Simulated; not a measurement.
# CdVO3, r2SCAN: a self-consistent calculation at fixed positions

Program: an electronic-structure code (development build), plane waves with its own PAW datasets. The cell is a known structure type with other elements put in, then strained and with its atoms displaced. It was generated, and needn't be a real material.

## Input

Lengths are in Å, energies in eV and positions fractional. Keys for the starting density, mixing and convergence are left out.

```yaml
crystal:
  lattice:
    - [3.743162, -0.015517, 0.001819]
    - [-0.015517, 3.75502, 0.017288]
    - [0.002244, 0.021334, 4.655425]
  atoms:
    - { symbol: Cd, position: [0.949012, 0.038508, 0.980148] }
    - { symbol: V, position: [0.542625, 0.515501, 0.572944] }
    - { symbol: O, position: [0.57833, 0.471232, 0.219414] }
    - { symbol: O, position: [0.45719, 0.056787, 0.664019] }
    - { symbol: O, position: [0.023161, 0.506713, 0.65614] }
kpoints:
  mp_grid: { grid: [5, 5, 4], shift: [0.0, 0.0, 0.0] }
magnetization:
  spin_polarized: true
scf:
  occupations: { method: tetrahedron }
hamiltonian:
  pseudopotentials: { kind: paw }
  xc: r2scan
basis:
  ecutwfc: 500
```

## Result

- Free energy: -12892.2236 eV per cell, -2578.4447 eV per atom (its zero depends on the PAW datasets)
- Valence electrons: 51
- k-points at the start of the run: 51
- Spin: collinear
- Total spin moment of the cell: about 0.9 μB

Electrons near each atom are the smooth valence density's integral over a sphere (radii in Å: Cd 1.40, V 1.40, O 0.95). The spheres may overlap, only waves up to 11 Å⁻¹ are summed, and the values aren't ionic charges. The spin moments are the program's own, from other spheres that don't overlap.

| Atom | Electrons | Spin moment, μB |
|---|---|---|
| Cd 1 | 18.51 | 0.03 |
| V 2 | 13.89 | 0.62 |
| O 3 | 5.72 | -0.05 |
| O 4 | 5.75 | -0.01 |
| O 5 | 5.75 | 0.00 |

Long-wave Fourier components of the smooth valence density, as the integral over the cell of the density times exp(-iG·r), in electrons:

| h k l | d, Å | Re | Im |
|---|---|---|---|
| 0 0 1 | 4.655 | 2.31 | 10.5 |
| 0 1 0 | 3.755 | 0.20 | -5.22 |
| 1 0 0 | 3.743 | 1.14 | 7.57 |
| 0 1 1 | 2.936 | 19.9 | -1.01 |
| 1 0 1 | 2.918 | 20.5 | 5.58 |
| 1 0 -1 | 2.916 | 16.3 | 1.55 |
| 0 1 -1 | 2.910 | 18.9 | -5.57 |
| 1 -1 0 | 2.662 | 13.5 | 0.71 |
| 1 1 0 | 2.640 | 14.9 | -1.78 |
| 0 0 2 | 2.328 | 8.29 | -10.6 |
| 1 -1 -1 | 2.317 | 8.27 | 11.6 |
| 1 -1 1 | 2.305 | 6.47 | 3.00 |
| 1 1 1 | 2.304 | 8.69 | -3.09 |
| 1 1 -1 | 2.289 | 10.6 | 7.53 |

This state isn't known to be the ground state.
